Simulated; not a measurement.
# B2Ca, a composed functional: a self-consistent calculation at fixed positions

Program: an electronic-structure code (development build), plane waves with its own PAW datasets. The cell is a known structure type with other elements put in, at an estimated volume. It was generated, and needn't be a real material.

## Input

Lengths are in Å, energies in eV and positions fractional. Keys for the starting density, mixing and convergence are left out.

```yaml
crystal:
  lattice:
    - [3.261109, 0.0, 0.0]
    - [-1.630555, 2.824207, 0.0]
    - [0.0, 0.0, 3.521998]
  atoms:
    - { symbol: B, position: [0.3333, 0.6667, 0.5] }
    - { symbol: B, position: [0.6666, 0.3333, 0.5] }
    - { symbol: Ca, position: [0.0, 0.0, 0.0] }
kpoints:
  mp_grid: { grid: [4, 4, 4], shift: [0, 0, 0] }
magnetization:
  spin_polarized: false
scf:
  occupations: { method: fermi_dirac }
hamiltonian:
  pseudopotentials: { kind: paw }
  xc: { preset: r2scan0, exx: 0.198 }
basis:
  ecutwfc: 500
```

## Result

The hybrid ran on the mesh above. Its free energy and density were then corrected to a 6×6×5 mesh, by adding the change that an r2SCAN run showed between the two meshes.

- Free energy: -2134.3970 eV per cell, -711.4657 eV per atom (its zero depends on the PAW datasets)
- Valence electrons: 16
- k-points at the start of the run: 21
- Spin: not polarised

Electrons near each atom are the smooth valence density's integral over a sphere (radii in Å: B 1.15, Ca 1.40). The spheres may overlap, only waves up to 11 Å⁻¹ are summed, and the values aren't ionic charges.

| Atom | Electrons |
|---|---|
| B 1 | 3.03 |
| B 2 | 3.03 |
| Ca 3 | 8.93 |

Long-wave Fourier components of the smooth valence density, as its integral over the cell times exp(-iG·r), in electrons:

| h k l | d, Å | Re | Im |
|---|---|---|---|
| 0 0 1 | 3.522 | 2.83 | 0.00 |
| 0 1 0 | 2.824 | 4.10 | 0.00 |
| 1 0 0 | 2.824 | 4.10 | 0.00 |
| 1 -1 0 | 2.824 | 4.10 | 0.00 |
| 0 1 1 | 2.203 | 4.85 | 0.00 |
| 0 1 -1 | 2.203 | 4.85 | 0.00 |
| 1 0 1 | 2.203 | 4.85 | 0.00 |
| 1 0 -1 | 2.203 | 4.85 | 0.00 |
| 1 -1 1 | 2.203 | 4.85 | 0.00 |
| 1 -1 -1 | 2.203 | 4.85 | 0.00 |
| 0 0 2 | 1.761 | 3.35 | 0.00 |
| 1 -2 0 | 1.631 | 2.57 | 0.00 |
| 1 1 0 | 1.631 | 2.57 | 0.00 |
| 2 -1 0 | 1.631 | 2.57 | 0.00 |

This state isn't known to be the ground state.
